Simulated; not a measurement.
# Pb2ClF2, Hartree-Fock: a self-consistent calculation at fixed positions

Program: an electronic-structure code (development build), plane waves with its own PAW datasets. The cell is a crystal's, with a point defect. It was generated, and needn't be a real material.

## Input

Lengths are in Å, energies in eV and positions fractional. Keys for the starting density, mixing and convergence are left out.

```yaml
crystal:
  lattice:
    - [4.114015, -0.030947, -0.050446]
    - [-0.030947, 4.104565, -0.055367]
    - [-0.088928, -0.097603, 7.26447]
  atoms:
    - { symbol: Pb, position: [0.008434, 0.542762, 0.208896] }
    - { symbol: Pb, position: [0.490112, 0.002509, 0.807152] }
    - { symbol: Cl, position: [0.988985, 0.496122, 0.640502] }
    - { symbol: F, position: [0.525545, 0.46544, 0.992659] }
    - { symbol: F, position: [0.964994, 0.991492, 0.984243] }
kpoints:
  mp_grid: { grid: [3, 3, 2], shift: [0, 0, 0] }
magnetization:
  spin_polarized: false
scf:
  occupations: { method: fermi_dirac, width: 0.0207 }
hamiltonian:
  pseudopotentials: { kind: paw }
  xc: hf
basis:
  ecutwfc: 420
```

## Result

The hybrid ran on the mesh above. Its free energy and density were then corrected to a 5×5×3 mesh, by adding the change that a PBE run showed between the two meshes.

- Free energy: -26209.1609 eV per cell, -5241.8322 eV per atom (its zero depends on the PAW datasets)
- Valence electrons: 49
- k-points at the start of the run: 10
- Spin: not polarised

Electrons near each atom are the smooth valence density's integral over a sphere (radii in Å: Pb 1.40, Cl 1.28, F 0.96). The spheres may overlap, only waves up to 11 Å⁻¹ are summed, and the values aren't ionic charges.

| Atom | Electrons |
|---|---|
| Pb 1 | 11.65 |
| Pb 2 | 11.67 |
| Cl 3 | 6.29 |
| F 4 | 6.84 |
| F 5 | 6.85 |

Long-wave Fourier components of the smooth valence density, as its integral over the cell times exp(-iG·r), in electrons:

| h k l | d, Å | Re | Im |
|---|---|---|---|
| 0 0 1 | 7.261 | 16.8 | 5.44 |
| 1 0 0 | 4.113 | 4.92 | 1.60 |
| 0 1 0 | 4.103 | -4.44 | 1.22 |
| 0 0 2 | 3.630 | -3.30 | -1.22 |
| 1 0 -1 | 3.617 | -3.39 | 14.6 |
| 0 1 -1 | 3.615 | 1.42 | -13.5 |
| 1 0 1 | 3.541 | -4.00 | -10.8 |
| 0 1 1 | 3.531 | 6.12 | 12.5 |
| 1 -1 0 | 2.928 | -7.18 | -3.37 |
| 1 1 0 | 2.882 | -6.45 | 3.35 |
| 0 1 -2 | 2.756 | 0.24 | -13.7 |
| 1 0 -2 | 2.756 | -1.50 | 12.9 |
| 1 -1 1 | 2.717 | 7.30 | -3.09 |
| 1 -1 -1 | 2.713 | 8.82 | 0.01 |

This state isn't known to be the ground state.
